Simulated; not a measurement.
# TmCl2, PBE +U with spin-orbit coupling: a self-consistent calculation at fixed positions

Program: an electronic-structure code (development build), plane waves with its own PAW datasets. The cell is a known structure type with other elements put in, at an estimated volume, with no exact symmetry. It was generated, and needn't be a real material.

## Input

Lengths are in Å, energies in eV and positions fractional. Keys for the starting density, mixing and convergence are left out.

```yaml
crystal:
  lattice:
    - [0.0, 3.23679534, 3.23679534]
    - [3.23679534, 0.0, 3.23679534]
    - [3.23679534, 3.23679534, 0.0]
  atoms:
    - { symbol: Tm, position: [0.006720377, 0.987294518, 0.000762742] }
    - { symbol: Cl, position: [0.253200527, 0.245797502, 0.257205327] }
    - { symbol: Cl, position: [0.741787612, 0.774976125, 0.753416325] }
kpoints:
  mp_grid: { grid: [5, 5, 5], shift: [0.0, 0.0, 0.0] }
magnetization:
  noncollinear: true
  spin_orbit: true
scf:
  occupations: { method: fermi_dirac, width: 0.0253 }
hamiltonian:
  pseudopotentials: { kind: paw_fr }
  xc: pbe
  hubbard:
    projectors: all-electron-ortho-atomic
    sites: [{ species: Tm, l: f, u_eff: 6.28 }]
basis:
  ecutwfc: 420
```

## Result

- Free energy: -15090.1312 eV per cell, -5030.0437 eV per atom (its zero depends on the PAW datasets)
- Energy extrapolated to zero smearing: -15090.1140 eV per cell
- Valence electrons: 37
- k-points at the start of the run: 63
- Spin: spinor wavefunctions, with every site's spin moment under 0.01 μB

Electrons near each atom are the smooth valence density's integral over a sphere (radii in Å: Tm 1.40, Cl 1.28). The spheres may overlap, only waves up to 11 Å⁻¹ are summed, and the values aren't ionic charges.

| Atom | Electrons |
|---|---|
| Tm 1 | 20.88 |
| Cl 2 | 6.33 |
| Cl 3 | 6.33 |

Eigenvalues of the Hubbard occupation matrices (spin and orbital together):

- Tm 1 4f: 0.49 0.49 1.00 1.00 1.00 1.00 1.00 1.00 1.00 1.00 1.00 1.00 1.00 1.00

Long-wave Fourier components of the smooth valence density, as its integral over the cell times exp(-iG·r), in electrons:

| h k l | d, Å | Re | Im |
|---|---|---|---|
| 0 1 0 | 3.737 | 18.5 | 1.36 |
| 1 0 0 | 3.737 | 17.3 | -0.75 |
| 1 1 1 | 3.737 | 17.3 | 0.61 |
| 0 0 1 | 3.737 | 17.6 | -0.08 |
| 0 1 1 | 3.237 | 8.72 | 2.04 |
| 1 0 1 | 3.237 | 8.69 | -0.64 |
| 1 1 0 | 3.237 | 8.71 | 1.02 |
| 1 2 1 | 2.289 | 17.4 | 0.87 |
| 2 1 1 | 2.289 | 17.5 | -0.41 |
| 1 1 2 | 2.289 | 17.5 | -0.12 |
| 1 -1 0 | 2.289 | 17.4 | -1.28 |
| 0 1 -1 | 2.289 | 17.5 | 0.99 |
| 1 0 -1 | 2.289 | 17.5 | -0.29 |
| 0 1 2 | 1.952 | 11.3 | 0.84 |

A later search on this cell and these settings reached a state 608 meV per atom lower, so the state above isn't the ground state. An open f shell has many self-consistent states, and a run often ends in a higher one.
